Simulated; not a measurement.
# Te3RbS2, PBE: a self-consistent calculation at fixed positions

Program: an electronic-structure code (development build), plane waves with its own PAW datasets. The cell is a known structure type with other elements put in, at an estimated volume. It was generated, and needn't be a real material.

## Input

Lengths are in Å, energies in eV and positions fractional. Keys for the starting density, mixing and convergence are left out.

```yaml
crystal:
  lattice:
    - [6.645184, 0.0, 0.0]
    - [-3.322592, 5.754901, 0.0]
    - [0.0, 0.0, 5.679719]
  atoms:
    - { symbol: Te, position: [0.5, 0.0, 0.0] }
    - { symbol: Te, position: [0.0, 0.5, 0.0] }
    - { symbol: Te, position: [0.5, 0.5, 0.0] }
    - { symbol: Rb, position: [0.0, 0.0, 0.5] }
    - { symbol: S, position: [0.6667, 0.3333, 0.325] }
    - { symbol: S, position: [0.3333, 0.6667, 0.675] }
kpoints:
  mp_grid: { grid: [3, 3, 3], shift: [0.0, 0.0, 0.0] }
magnetization:
  spin_polarized: false
scf:
  occupations: { method: fermi_dirac }
  lower_state_search: "off"
hamiltonian:
  pseudopotentials: { kind: paw }
  xc: pbe
basis:
  ecutwfc: 420
```

## Result

- Free energy: -26012.3866 eV per cell, -4335.3978 eV per atom (its zero depends on the PAW datasets)
- Energy extrapolated to zero smearing: -26012.2951 eV per cell
- Valence electrons: 69
- k-points at the start of the run: 10
- Spin: not polarised

Electrons near each atom are the smooth valence density's integral over a sphere (radii in Å: Te 1.40, Rb 1.40, S 1.32). The spheres may overlap, only waves up to 11 Å⁻¹ are summed, and the values aren't ionic charges.

| Atom | Electrons |
|---|---|
| Te 1 | 13.94 |
| Te 2 | 13.94 |
| Te 3 | 13.94 |
| Rb 4 | 7.42 |
| S 5 | 5.22 |
| S 6 | 5.22 |

Long-wave Fourier components of the smooth valence density, as its integral over the cell times exp(-iG·r), in electrons:

| h k l | d, Å | Re | Im |
|---|---|---|---|
| 0 1 0 | 5.755 | -11.5 | 0.00 |
| 1 0 0 | 5.755 | -11.5 | 0.00 |
| 1 -1 0 | 5.755 | -11.5 | 0.00 |
| 0 0 1 | 5.680 | 29.1 | 0.00 |
| 0 1 1 | 4.043 | -21.1 | 0.00 |
| 0 1 -1 | 4.043 | -9.53 | 0.00 |
| 1 0 1 | 4.043 | -9.53 | 0.00 |
| 1 0 -1 | 4.043 | -21.1 | 0.00 |
| 1 -1 1 | 4.043 | -21.1 | 0.00 |
| 1 -1 -1 | 4.043 | -9.53 | 0.00 |
| 1 1 0 | 3.323 | 0.56 | 0.00 |
| 1 -2 0 | 3.323 | 0.56 | 0.00 |
| 2 -1 0 | 3.323 | 0.56 | 0.00 |
| 0 2 0 | 2.877 | 28.4 | 0.00 |

This state isn't known to be the ground state.
